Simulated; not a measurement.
# N4Th4, PBE: a self-consistent calculation at fixed positions

Program: an electronic-structure code (development build), plane waves with its own PAW datasets. The cell is strained, with displaced atoms. It was generated, and needn't be a real material.

## Input

Lengths are in Å, energies in eV and positions fractional. Keys for the starting density, mixing and convergence are left out.

```yaml
crystal:
  lattice:
    - [-2.399141, 2.68705, 5.209769]
    - [2.518175, -2.568407, 5.209964]
    - [2.569392, 2.738463, 0.059419]
  atoms:
    - { symbol: "N", position: [0.029542, 0.987147, 0.968541] }
    - { symbol: "N", position: [0.979724, 0.511348, 0.506006] }
    - { symbol: "N", position: [0.490643, 0.950489, 0.5444] }
    - { symbol: "N", position: [0.540381, 0.515876, 0.948841] }
    - { symbol: Th, position: [0.288748, 0.260102, 0.02171] }
    - { symbol: Th, position: [0.24636, 0.796665, 0.422189] }
    - { symbol: Th, position: [0.754692, 0.236106, 0.399609] }
    - { symbol: Th, position: [0.753439, 0.752222, 0.004075] }
kpoints:
  mp_grid: { grid: [3, 3, 5], shift: [0.5, 0.5, 0.5] }
magnetization:
  spin_polarized: false
scf:
  occupations: { method: fermi_dirac }
  lower_state_search: "off"
hamiltonian:
  pseudopotentials: { kind: paw }
  xc: pbe
basis:
  ecutwfc: 420
```

## Result

- Free energy: -54480.3504 eV per cell, -6810.0438 eV per atom (its zero depends on the PAW datasets)
- Energy extrapolated to zero smearing: -54480.2819 eV per cell
- Valence electrons: 68
- k-points at the start of the run: 23
- Spin: not polarised

Electrons near each atom are the smooth valence density's integral over a sphere (radii in Å: N 1.02, Th 1.40). The spheres may overlap, only waves up to 11 Å⁻¹ are summed, and the values aren't ionic charges.

| Atom | Electrons |
|---|---|
| N 1 | 4.91 |
| N 2 | 4.75 |
| N 3 | 4.95 |
| N 4 | 4.82 |
| Th 5 | 8.63 |
| Th 6 | 8.86 |
| Th 7 | 8.68 |
| Th 8 | 8.75 |

Long-wave Fourier components of the smooth valence density, as its integral over the cell times exp(-iG·r), in electrons:

| h k l | d, Å | Re | Im |
|---|---|---|---|
| 0 1 0 | 5.917 | 2.67 | 2.29 |
| 1 0 0 | 5.908 | -1.43 | 0.91 |
| 1 1 0 | 5.208 | 0.08 | -2.87 |
| 0 0 1 | 3.746 | 1.54 | -3.58 |
| 1 -1 0 | 3.591 | 0.21 | -3.51 |
| 1 0 1 | 3.271 | -1.28 | -0.68 |
| 0 1 -1 | 3.217 | 0.38 | -0.41 |
| 1 2 0 | 3.128 | 5.42 | -1.73 |
| 2 1 0 | 3.124 | 0.97 | 1.23 |
| 0 1 1 | 3.115 | -2.62 | -1.20 |
| 1 1 1 | 3.088 | -0.67 | -0.87 |
| 1 0 -1 | 3.066 | -0.95 | 1.80 |
| 1 1 -1 | 2.996 | -1.42 | 4.72 |
| 0 2 0 | 2.958 | -1.32 | 3.39 |

This state isn't known to be the ground state.
